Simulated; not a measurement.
# SnAs2Ga6K2, a composed functional: a self-consistent calculation at fixed positions

Program: an electronic-structure code (development build), plane waves with its own PAW datasets. The cell is a known structure type with other elements put in, at an estimated volume. It was generated, and needn't be a real material.

## Input

Lengths are in Å, energies in eV and positions fractional. Keys for the starting density, mixing and convergence are left out.

```yaml
crystal:
  lattice:
    - [3.307501, 5.728757, 0.0]
    - [-3.307501, 5.728757, 0.0]
    - [0.0, 0.0, 7.094606]
  atoms:
    - { symbol: Sn, position: [0.0, 0.0, 0.0] }
    - { symbol: As, position: [0.3333, 0.3334, 0.0665] }
    - { symbol: As, position: [0.6667, 0.6666, 0.9335] }
    - { symbol: Ga, position: [0.1163, 0.2205, 0.2262] }
    - { symbol: Ga, position: [0.6632, 0.1163, 0.2262] }
    - { symbol: Ga, position: [0.2205, 0.6632, 0.2262] }
    - { symbol: Ga, position: [0.8837, 0.7795, 0.7738] }
    - { symbol: Ga, position: [0.3368, 0.8837, 0.7738] }
    - { symbol: Ga, position: [0.7795, 0.3368, 0.7738] }
    - { symbol: K, position: [0.3333, 0.3334, 0.6033] }
    - { symbol: K, position: [0.6667, 0.6666, 0.3967] }
kpoints:
  mp_grid: { grid: [3, 3, 3], shift: [0.0, 0.0, 0.5] }
magnetization:
  spin_polarized: false
scf:
  occupations: { method: fermi_dirac, width: 0.0614 }
  lower_state_search: "off"
hamiltonian:
  pseudopotentials: { kind: paw }
  xc: { exchange: { b88: 0.66, pbe: 0.34 }, correlation: lda }
basis:
  ecutwfc: 420
```

## Result

- Free energy: -41955.3064 eV per cell, -3814.1188 eV per atom (its zero depends on the PAW datasets)
- Energy extrapolated to zero smearing: -41955.2940 eV per cell
- Valence electrons: 140
- k-points at the start of the run: 14
- Spin: not polarised

Electrons near each atom are the smooth valence density's integral over a sphere (radii in Å: Sn 1.40, As 1.40, Ga 1.40, K 1.40). The spheres may overlap, only waves up to 11 Å⁻¹ are summed, and the values aren't ionic charges.

| Atom | Electrons |
|---|---|
| Sn 1 | 12.78 |
| As 2 | 14.57 |
| As 3 | 14.57 |
| Ga 4 | 12.16 |
| Ga 5 | 12.16 |
| Ga 6 | 12.16 |
| Ga 7 | 12.16 |
| Ga 8 | 12.16 |
| Ga 9 | 12.16 |
| K 10 | 7.93 |
| K 11 | 7.93 |

Long-wave Fourier components of the smooth valence density, as its integral over the cell times exp(-iG·r), in electrons:

| h k l | d, Å | Re | Im |
|---|---|---|---|
| 0 0 1 | 7.095 | 35.9 | 0.00 |
| 0 1 0 | 5.729 | 0.77 | 0.00 |
| 1 0 0 | 5.729 | 0.79 | 0.00 |
| 1 1 0 | 5.729 | 0.79 | 0.00 |
| 0 1 1 | 4.457 | -12.9 | 0.00 |
| 0 1 -1 | 4.457 | 24.6 | 0.00 |
| 1 0 1 | 4.457 | -12.9 | 0.00 |
| 1 0 -1 | 4.457 | 24.6 | 0.00 |
| 1 1 1 | 4.457 | 24.6 | 0.00 |
| 1 1 -1 | 4.457 | -12.9 | 0.00 |
| 0 0 2 | 3.547 | -28.9 | 0.00 |
| 1 -1 0 | 3.308 | 20.4 | 0.00 |
| 1 2 0 | 3.308 | 20.4 | 0.00 |
| 2 1 0 | 3.308 | 20.4 | 0.00 |

This state isn't known to be the ground state.
